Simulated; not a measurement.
# Ag2Al2O4, PBE: a self-consistent calculation at fixed positions

Program: an electronic-structure code (development build), plane waves with its own PAW datasets. The cell matches entry 1509222 of the Crystallography Open Database, at 0.991 times its volume per atom.

## Input

Lengths are in Å, energies in eV and positions fractional. Keys for the starting density, mixing and convergence are left out.

```yaml
crystal:
  lattice:
    - [2.85477, 0.0, 0.0]
    - [-1.427385, 2.472306, 0.0]
    - [0.0, 0.0, 11.21679]
  atoms:
    - { symbol: Ag, position: [0.3333, 0.6667, 0.25] }
    - { symbol: Ag, position: [0.6666, 0.3333, 0.75] }
    - { symbol: Al, position: [0.0, 0.0, 0.0] }
    - { symbol: Al, position: [0.0, 0.0, 0.5] }
    - { symbol: O, position: [0.3333, 0.6667, 0.0765] }
    - { symbol: O, position: [0.6666, 0.3333, 0.5765] }
    - { symbol: O, position: [0.3333, 0.6667, 0.4235] }
    - { symbol: O, position: [0.6667, 0.3334, 0.9235] }
kpoints:
  mp_grid: { grid: [7, 7, 2], shift: [0.0, 0.0, 0.0] }
magnetization:
  spin_polarized: false
scf:
  occupations: { method: fermi_dirac }
  lower_state_search: "off"
hamiltonian:
  pseudopotentials: { kind: paw }
  xc: pbe
basis:
  ecutwfc: 420
```

## Result

- Free energy: -18529.8405 eV per cell, -2316.2301 eV per atom (its zero depends on the PAW datasets)
- Energy extrapolated to zero smearing: -18529.8405 eV per cell
- Valence electrons: 68
- k-points at the start of the run: 50
- Spin: not polarised

Electrons near each atom are the smooth valence density's integral over a sphere (radii in Å: Ag 1.40, Al 1.40, O 0.95). The spheres may overlap, only waves up to 11 Å⁻¹ are summed, and the values aren't ionic charges.

| Atom | Electrons |
|---|---|
| Ag 1 | 18.58 |
| Ag 2 | 18.58 |
| Al 3 | 4.51 |
| Al 4 | 4.51 |
| O 5 | 5.96 |
| O 6 | 5.96 |
| O 7 | 5.96 |
| O 8 | 5.96 |

Long-wave Fourier components of the smooth valence density, as the integral over the cell of the density times exp(-iG·r), in electrons:

| h k l | d, Å | Re | Im |
|---|---|---|---|
| 0 0 2 | 5.608 | -17.0 | 0.00 |
| 0 0 4 | 2.804 | 19.1 | 0.00 |
| 0 1 0 | 2.472 | -18.2 | 0.00 |
| 1 0 0 | 2.472 | -18.2 | 0.00 |
| 1 -1 0 | 2.472 | -18.2 | -0.01 |
| 0 1 1 | 2.414 | 24.2 | 0.00 |
| 0 1 -1 | 2.414 | -24.2 | 0.00 |
| 1 0 1 | 2.414 | -24.1 | -0.01 |
| 1 0 -1 | 2.414 | 24.2 | 0.01 |
| 1 -1 1 | 2.414 | 24.2 | 0.01 |
| 1 -1 -1 | 2.414 | -24.2 | -0.01 |
| 0 1 2 | 2.262 | 5.67 | 0.00 |
| 0 1 -2 | 2.262 | 5.67 | 0.00 |
| 1 0 2 | 2.262 | 5.67 | 0.00 |

This state isn't known to be the ground state.
